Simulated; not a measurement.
# Cs2YBr6Na, BLYP with spin-orbit coupling: a self-consistent calculation at fixed positions

Program: an electronic-structure code (development build), plane waves with its own PAW datasets. The cell is a known structure type with other elements put in, then strained and with its atoms displaced. It was generated, and needn't be a real material.

## Input

Lengths are in Å, energies in eV and positions fractional. Keys for the starting density, mixing and convergence are left out.

```yaml
crystal:
  lattice:
    - [-0.104716, 5.708787, 5.676006]
    - [5.496863, 0.013783, 5.557506]
    - [5.542829, 5.636254, -0.032183]
  atoms:
    - { symbol: Cs, position: [0.263355, 0.275798, 0.225] }
    - { symbol: Cs, position: [0.760129, 0.72106, 0.775082] }
    - { symbol: "Y", position: [0.956523, 0.01689, 0.974496] }
    - { symbol: Br, position: [0.73831, 0.299377, 0.226615] }
    - { symbol: Br, position: [0.267243, 0.766196, 0.216569] }
    - { symbol: Br, position: [0.252312, 0.733911, 0.774456] }
    - { symbol: Br, position: [0.743019, 0.264701, 0.776763] }
    - { symbol: Br, position: [0.210966, 0.249968, 0.755973] }
    - { symbol: Br, position: [0.809468, 0.752816, 0.194138] }
    - { symbol: Na, position: [0.494893, 0.482719, 0.478896] }
kpoints:
  mp_grid: { grid: [3, 3, 3], shift: [0.0, 0.5, 0.0] }
magnetization:
  noncollinear: true
  spin_orbit: true
scf:
  occupations: { method: fermi_dirac }
hamiltonian:
  pseudopotentials: { kind: paw_fr }
  xc: blyp
basis:
  ecutwfc: 420
```

## Result

- Free energy: -33526.3468 eV per cell, -3352.6347 eV per atom (its zero depends on the PAW datasets)
- Energy extrapolated to zero smearing: -33526.3468 eV per cell
- Valence electrons: 80
- k-points at the start of the run: 14
- Spin: spinor wavefunctions, with every site's spin moment under 0.01 μB

Electrons near each atom are the smooth valence density's integral over a sphere (radii in Å: Cs 1.40, Y 1.40, Br 1.40, Na 1.40). The spheres may overlap, only waves up to 11 Å⁻¹ are summed, and the values aren't ionic charges.

| Atom | Electrons |
|---|---|
| Cs 1 | 6.67 |
| Cs 2 | 6.68 |
| Y 3 | 9.19 |
| Br 4 | 6.15 |
| Br 5 | 6.11 |
| Br 6 | 6.14 |
| Br 7 | 6.28 |
| Br 8 | 6.15 |
| Br 9 | 6.28 |
| Na 10 | 8.35 |

Long-wave Fourier components of the smooth valence density, as its integral over the cell times exp(-iG·r), in electrons:

| h k l | d, Å | Re | Im |
|---|---|---|---|
| 1 0 0 | 6.607 | 2.51 | 1.70 |
| 0 0 1 | 6.495 | 9.11 | 0.67 |
| 1 1 1 | 6.444 | 3.49 | 0.38 |
| 0 1 0 | 6.424 | -3.80 | -1.53 |
| 1 0 1 | 5.665 | 13.9 | 7.26 |
| 1 1 0 | 5.631 | 15.3 | 1.80 |
| 0 1 1 | 5.571 | 14.1 | 4.22 |
| 2 1 1 | 4.024 | 14.1 | 5.51 |
| 1 0 -1 | 4.014 | 15.5 | 0.28 |
| 1 -1 0 | 3.992 | 14.0 | -0.89 |
| 0 1 -1 | 3.964 | 13.9 | -0.31 |
| 1 1 2 | 3.952 | 13.4 | 9.03 |
| 1 2 1 | 3.908 | 13.8 | 2.95 |
| 2 0 1 | 3.441 | -2.30 | 2.78 |

This state isn't known to be the ground state.
